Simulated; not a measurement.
# B2Si2Nb2, a composed functional: a self-consistent calculation at fixed positions

Program: an electronic-structure code (development build), plane waves with its own PAW datasets. The cell is a known structure type with other elements put in, then strained and with its atoms displaced. It was generated, and needn't be a real material.

## Input

Lengths are in Å, energies in eV and positions fractional. Keys for the starting density, mixing and convergence are left out.

```yaml
crystal:
  lattice:
    - [3.105717, 0.048387, 0.082061]
    - [0.048387, 3.115438, 0.02936]
    - [0.185693, 0.066438, 6.932134]
  atoms:
    - { symbol: B, position: [0.203889, 0.203765, 0.644395] }
    - { symbol: B, position: [0.763491, 0.764821, 0.381408] }
    - { symbol: Si, position: [0.716064, 0.217051, 0.03273] }
    - { symbol: Si, position: [0.327855, 0.698507, 0.000987] }
    - { symbol: Nb, position: [0.221934, 0.308063, 0.260548] }
    - { symbol: Nb, position: [0.698669, 0.769435, 0.730802] }
kpoints:
  mp_grid: { grid: [4, 4, 2], shift: [0, 0, 0] }
magnetization:
  spin_polarized: false
scf:
  occupations: { method: fermi_dirac }
hamiltonian:
  pseudopotentials: { kind: paw }
  xc:
    exchange: hjs_pbesol
    correlation: pbesol
    exx: { coeff: 0.227, omega: 0.259 }
basis:
  ecutwfc: 420
```

## Result

The hybrid ran on the mesh above. Its free energy and density were then corrected to a 6×6×3 mesh, by adding the change that a PBEsol run showed between the two meshes.

- Free energy: -10574.7158 eV per cell, -1762.4526 eV per atom (its zero depends on the PAW datasets)
- Valence electrons: 40
- k-points at the start of the run: 20
- Spin: not polarised

Electrons near each atom are the smooth valence density's integral over a sphere (radii in Å: B 1.15, Si 1.40, Nb 1.40). The spheres may overlap, only waves up to 11 Å⁻¹ are summed, and the values aren't ionic charges.

| Atom | Electrons |
|---|---|
| B 1 | 2.86 |
| B 2 | 2.76 |
| Si 3 | 5.24 |
| Si 4 | 5.36 |
| Nb 5 | 12.42 |
| Nb 6 | 12.15 |

Long-wave Fourier components of the smooth valence density, as its integral over the cell times exp(-iG·r), in electrons:

| h k l | d, Å | Re | Im |
|---|---|---|---|
| 0 0 1 | 6.924 | 0.72 | -0.46 |
| 0 0 2 | 3.462 | -12.9 | -1.56 |
| 0 1 0 | 3.114 | -1.32 | 0.40 |
| 1 0 0 | 3.101 | -1.45 | -0.11 |
| 1 0 1 | 2.888 | -11.6 | -3.46 |
| 0 1 1 | 2.859 | -11.3 | 2.73 |
| 0 1 -1 | 2.821 | 10.3 | -3.89 |
| 1 0 -1 | 2.776 | 9.27 | 2.40 |
| 1 0 2 | 2.373 | 0.40 | 0.97 |
| 0 1 2 | 2.336 | 0.89 | -0.43 |
| 0 0 3 | 2.308 | 4.51 | -0.32 |
| 0 1 -2 | 2.295 | 1.03 | 0.63 |
| 1 0 -2 | 2.252 | -0.04 | 0.20 |
| 1 1 0 | 2.232 | -9.39 | -0.24 |

This state isn't known to be the ground state.
